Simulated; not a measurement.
# Ag4Al4S8, a composed functional: a self-consistent calculation at fixed positions

Program: an electronic-structure code (development build), plane waves with its own PAW datasets. The cell is a slab in vacuum. It was generated, and needn't be a real material.

## Input

Lengths are in Å, energies in eV and positions fractional. Keys for the starting density, mixing and convergence are left out.

```yaml
crystal:
  lattice:
    - [5.776879, 0.0, 0.0]
    - [2.758665, 5.872076, 0.0]
    - [0.0, 0.0, 26.21000059]
  atoms:
    - { symbol: Ag, position: [0.871151, 0.312105, 0.43944935] }
    - { symbol: Ag, position: [0.654586, 0.794462, 0.62760892] }
    - { symbol: Ag, position: [0.156239, 0.701803, 0.39387045] }
    - { symbol: Ag, position: [0.953213, 0.171973, 0.57938535] }
    - { symbol: Al, position: [0.461649, 0.081095, 0.34851799] }
    - { symbol: Al, position: [0.257915, 0.55367, 0.53417978] }
    - { symbol: Al, position: [0.55706, 0.941248, 0.48767215] }
    - { symbol: Al, position: [0.34436, 0.407821, 0.67569631] }
    - { symbol: S, position: [0.415977, 0.781113, 0.32430369] }
    - { symbol: S, position: [0.196612, 0.245176, 0.50901533] }
    - { symbol: S, position: [0.064323, 0.379737, 0.35892603] }
    - { symbol: S, position: [0.871563, 0.837227, 0.54638791] }
    - { symbol: S, position: [0.699744, 0.017156, 0.41611176] }
    - { symbol: S, position: [0.512652, 0.471199, 0.60284534] }
    - { symbol: S, position: [0.459808, 0.649175, 0.47372361] }
    - { symbol: S, position: [0.242529, 0.118839, 0.65819197] }
kpoints:
  mp_grid: { grid: [4, 3, 1], shift: [0.5, 0.0, 0.0] }
magnetization:
  spin_polarized: false
scf:
  occupations: { method: fermi_dirac }
  lower_state_search: "off"
hamiltonian:
  pseudopotentials: { kind: paw }
  xc:
    exchange: { pbe: { weight: 1.0, kappa: 0.725, mu: 0.2129 } }
    correlation: pbesol
efield:
  axis: 3
  dipole_correction: true
basis:
  ecutwfc: 420
```

## Result

- Free energy: -39751.2516 eV per cell, -2484.4532 eV per atom (its zero depends on the PAW datasets)
- Energy extrapolated to zero smearing: -39751.1085 eV per cell
- Valence electrons: 136
- k-points at the start of the run: 6
- Spin: not polarised

Electrons near each atom are the smooth valence density's integral over a sphere (radii in Å: Ag 1.40, Al 1.40, S 1.32). The spheres may overlap, only waves up to 11 Å⁻¹ are summed, and the values aren't ionic charges.

| Atom | Electrons |
|---|---|
| Ag 1 | 18.04 |
| Ag 2 | 17.95 |
| Ag 3 | 17.98 |
| Ag 4 | 18.06 |
| Al 5 | 2.35 |
| Al 6 | 2.57 |
| Al 7 | 2.61 |
| Al 8 | 2.01 |
| S 9 | 5.23 |
| S 10 | 5.52 |
| S 11 | 5.25 |
| S 12 | 5.52 |
| S 13 | 5.54 |
| S 14 | 5.48 |
| S 15 | 5.51 |
| S 16 | 5.29 |

Long-wave Fourier components of the smooth valence density, as its integral over the cell times exp(-iG·r), in electrons:

| h k l | d, Å | Re | Im |
|---|---|---|---|
| 0 0 1 | 26.210 | -108 | 1.23 |
| 0 0 2 | 13.105 | 43.3 | -1.10 |
| 0 0 3 | 8.737 | 16.3 | -1.45 |
| 0 0 4 | 6.553 | -43.3 | 6.20 |
| 0 1 0 | 5.872 | 2.05 | 1.22 |
| 0 1 1 | 5.730 | 3.56 | 13.7 |
| 0 1 -1 | 5.730 | -5.10 | -7.20 |
| 0 1 2 | 5.359 | -6.40 | -29.4 |
| 0 1 -2 | 5.359 | 2.65 | 3.47 |
| 0 0 5 | 5.242 | 39.0 | -10.7 |
| 1 0 0 | 5.229 | 17.5 | 7.23 |
| 1 1 0 | 5.138 | 6.26 | -20.4 |
| 1 0 1 | 5.128 | -31.5 | -17.3 |
| 1 0 -1 | 5.128 | -5.06 | -0.65 |

This state isn't known to be the ground state.
